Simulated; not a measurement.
# Eu2As2Ag2, r2SCAN: a self-consistent calculation at fixed positions

Program: an electronic-structure code (development build), plane waves with its own PAW datasets. The cell matches entry 7209306 of the Crystallography Open Database, at 0.994 times its volume per atom.

## Input

Lengths are in Å, energies in eV and positions fractional. Keys for the starting density, mixing and convergence are left out.

```yaml
crystal:
  lattice:
    - [2.253098, 3.902479, 0.0]
    - [-2.253098, 3.902479, 0.0]
    - [0.0, 0.0, 8.0894]
  atoms:
    - { symbol: Eu, position: [0.0, 0.0, 0.0] }
    - { symbol: Eu, position: [0.0, 0.0, 0.5] }
    - { symbol: As, position: [0.3333, 0.3334, 0.25] }
    - { symbol: As, position: [0.6666, 0.6667, 0.75] }
    - { symbol: Ag, position: [0.3333, 0.3334, 0.75] }
    - { symbol: Ag, position: [0.6666, 0.6667, 0.25] }
kpoints:
  mp_grid: { grid: [5, 5, 3], shift: [0.0, 0.0, 0.5] }
magnetization:
  spin_polarized: false
scf:
  occupations: { method: fermi_dirac }
  lower_state_search: standard
hamiltonian:
  pseudopotentials: { kind: paw }
  xc: r2scan
basis:
  ecutwfc: 500
```

## Result

- Free energy: -42487.7408 eV per cell, -7081.2901 eV per atom (its zero depends on the PAW datasets)
- Energy extrapolated to zero smearing: -42487.5773 eV per cell
- Valence electrons: 102
- k-points at the start of the run: 38 (the crystal's symmetry wasn't imposed)
- Spin: not polarised

Electrons near each atom are the smooth valence density's integral over a sphere (radii in Å: Eu 1.40, As 1.40, Ag 1.40). The spheres may overlap, only waves up to 11 Å⁻¹ are summed, and the values aren't ionic charges.

| Atom | Electrons |
|---|---|
| Eu 1 | 14.69 |
| Eu 2 | 14.69 |
| As 3 | 14.17 |
| As 4 | 14.17 |
| Ag 5 | 18.22 |
| Ag 6 | 18.22 |

Long-wave Fourier components of the smooth valence density, as its integral over the cell times exp(-iG·r), in electrons:

| h k l | d, Å | Re | Im |
|---|---|---|---|
| 0 0 2 | 4.045 | -29.9 | 0.00 |
| 1 0 0 | 3.902 | -3.09 | -0.01 |
| 0 1 0 | 3.902 | -3.09 | 0.01 |
| 1 1 0 | 3.902 | -3.08 | 0.00 |
| 0 1 1 | 3.515 | 4.94 | 0.00 |
| 0 1 -1 | 3.515 | -4.94 | 0.00 |
| 1 0 1 | 3.515 | 4.94 | 0.00 |
| 1 0 -1 | 3.515 | -4.94 | 0.00 |
| 1 1 1 | 3.515 | -4.95 | 0.00 |
| 1 1 -1 | 3.515 | 4.95 | 0.00 |
| 0 1 2 | 2.808 | 39.8 | -0.01 |
| 0 1 -2 | 2.808 | 39.8 | -0.01 |
| 1 0 2 | 2.808 | 39.8 | 0.01 |
| 1 0 -2 | 2.808 | 39.8 | 0.01 |

This state isn't known to be the ground state.
